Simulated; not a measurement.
# InHo, PBE: a self-consistent calculation at fixed positions

Program: an electronic-structure code (development build), plane waves with its own PAW datasets. The cell is a known structure type with other elements put in, then strained and with its atoms displaced. It was generated, and needn't be a real material.

## Input

Lengths are in Å, energies in eV and positions fractional. Keys for the starting density, mixing and convergence are left out.

```yaml
crystal:
  lattice:
    - [3.805388, -0.044082, -0.082123]
    - [-0.044082, 3.760337, 0.031849]
    - [-0.082123, 0.031849, 3.843354]
  atoms:
    - { symbol: In, position: [0.441815, 0.49729, 0.581436] }
    - { symbol: Ho, position: [0.884254, 0.06188, 0.029007], spin: 4.0 }
kpoints:
  mp_grid: { grid: [5, 5, 5], shift: [0.0, 0.5, 0.5] }
magnetization:
  spin_polarized: true
scf:
  occupations: { method: fermi_dirac, width: 0.0307 }
hamiltonian:
  pseudopotentials: { kind: paw }
  xc: pbe
basis:
  ecutwfc: 420
```

## Result

- Free energy: -16917.9056 eV per cell, -8458.9528 eV per atom (its zero depends on the PAW datasets)
- Energy extrapolated to zero smearing: -16917.8959 eV per cell
- Valence electrons: 34
- k-points at the start of the run: 63
- Spin: collinear
- Total spin moment of the cell: about 3.5 μB

Electrons near each atom are the smooth valence density's integral over a sphere (radii in Å: In 1.40, Ho 1.40). The spheres may overlap, only waves up to 11 Å⁻¹ are summed, and the values aren't ionic charges. The spin moments are the program's own, from other spheres that don't overlap.

| Atom | Electrons | Spin moment, μB |
|---|---|---|
| In 1 | 11.55 | -0.01 |
| Ho 2 | 18.89 | 3.48 |

Long-wave Fourier components of the smooth valence density, as its integral over the cell times exp(-iG·r), in electrons:

| h k l | d, Å | Re | Im |
|---|---|---|---|
| 0 0 1 | 3.840 | 7.37 | 1.68 |
| 1 0 0 | 3.802 | 3.09 | 7.09 |
| 0 1 0 | 3.759 | 5.25 | -6.03 |
| 1 0 -1 | 2.761 | 12.3 | 15.4 |
| 0 1 1 | 2.708 | 16.6 | -10.0 |
| 1 -1 0 | 2.704 | 11.9 | 13.6 |
| 0 1 -1 | 2.665 | 17.9 | 0.85 |
| 1 0 1 | 2.646 | 17.1 | 5.40 |
| 1 1 0 | 2.643 | 17.8 | 6.57 |
| 1 -1 -1 | 2.256 | -0.69 | 6.23 |
| 1 1 -1 | 2.196 | 5.79 | 1.08 |
| 1 -1 1 | 2.169 | 1.03 | 9.19 |
| 1 1 1 | 2.159 | 5.05 | 2.27 |
| 0 0 2 | 1.920 | 10.7 | -6.99 |

This state isn't known to be the ground state. An open f shell has many self-consistent states, and a run often ends in a higher one.
